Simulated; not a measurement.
# Mg2Co2, a composed functional: a self-consistent calculation at fixed positions

Program: an electronic-structure code (development build), plane waves with its own PAW datasets. The cell is a known structure type with other elements put in, at an estimated volume. It was generated, and needn't be a real material.

## Input

Lengths are in Å, energies in eV and positions fractional. Keys for the starting density, mixing and convergence are left out.

```yaml
crystal:
  lattice:
    - [3.468126, 0.0, 0.0]
    - [0.0, 3.468126, 0.0]
    - [0.0, 0.0, 4.354714]
  atoms:
    - { symbol: Mg, position: [0.0, 0.5, 0.24] }
    - { symbol: Mg, position: [0.5, 0.0, 0.76] }
    - { symbol: Co, position: [0.0, 0.0, 0.0] }
    - { symbol: Co, position: [0.5, 0.5, 0.0] }
kpoints:
  mp_grid: { grid: [5, 5, 4], shift: [0.5, 0.5, 0.5] }
magnetization:
  spin_polarized: false
scf:
  occupations: { method: fermi_dirac, width: 0.0174 }
  lower_state_search: "off"
hamiltonian:
  pseudopotentials: { kind: paw }
  xc: { exchange: r2scan, correlation: pbe }
basis:
  ecutwfc: 500
```

## Result

- Free energy: -14104.2353 eV per cell, -3526.0588 eV per atom (its zero depends on the PAW datasets)
- Energy extrapolated to zero smearing: -14104.2320 eV per cell
- Valence electrons: 54
- k-points at the start of the run: 12
- Spin: not polarised

Electrons near each atom are the smooth valence density's integral over a sphere (radii in Å: Mg 1.40, Co 1.39). The spheres may overlap, only waves up to 11 Å⁻¹ are summed, and the values aren't ionic charges.

| Atom | Electrons |
|---|---|
| Mg 1 | 10.75 |
| Mg 2 | 10.75 |
| Co 3 | 17.63 |
| Co 4 | 17.63 |

Long-wave Fourier components of the smooth valence density, as its integral over the cell times exp(-iG·r), in electrons:

| h k l | d, Å | Re | Im |
|---|---|---|---|
| 0 0 1 | 4.355 | 30.6 | 0.00 |
| 0 1 1 | 2.713 | 0.00 | 13.5 |
| 0 1 -1 | 2.713 | 0.00 | -13.5 |
| 1 0 1 | 2.713 | 0.00 | -13.5 |
| 1 0 -1 | 2.713 | 0.00 | 13.5 |
| 1 1 0 | 2.452 | 9.69 | 0.00 |
| 1 -1 0 | 2.452 | 9.69 | 0.00 |
| 0 0 2 | 2.177 | 8.59 | 0.00 |
| 1 1 1 | 2.137 | 19.5 | 0.00 |
| 1 1 -1 | 2.137 | 19.5 | 0.00 |
| 1 -1 1 | 2.137 | 19.5 | 0.00 |
| 1 -1 -1 | 2.137 | 19.5 | 0.00 |
| 0 1 2 | 1.844 | 0.00 | 1.44 |
| 0 1 -2 | 1.844 | 0.00 | -1.44 |

This state isn't known to be the ground state.
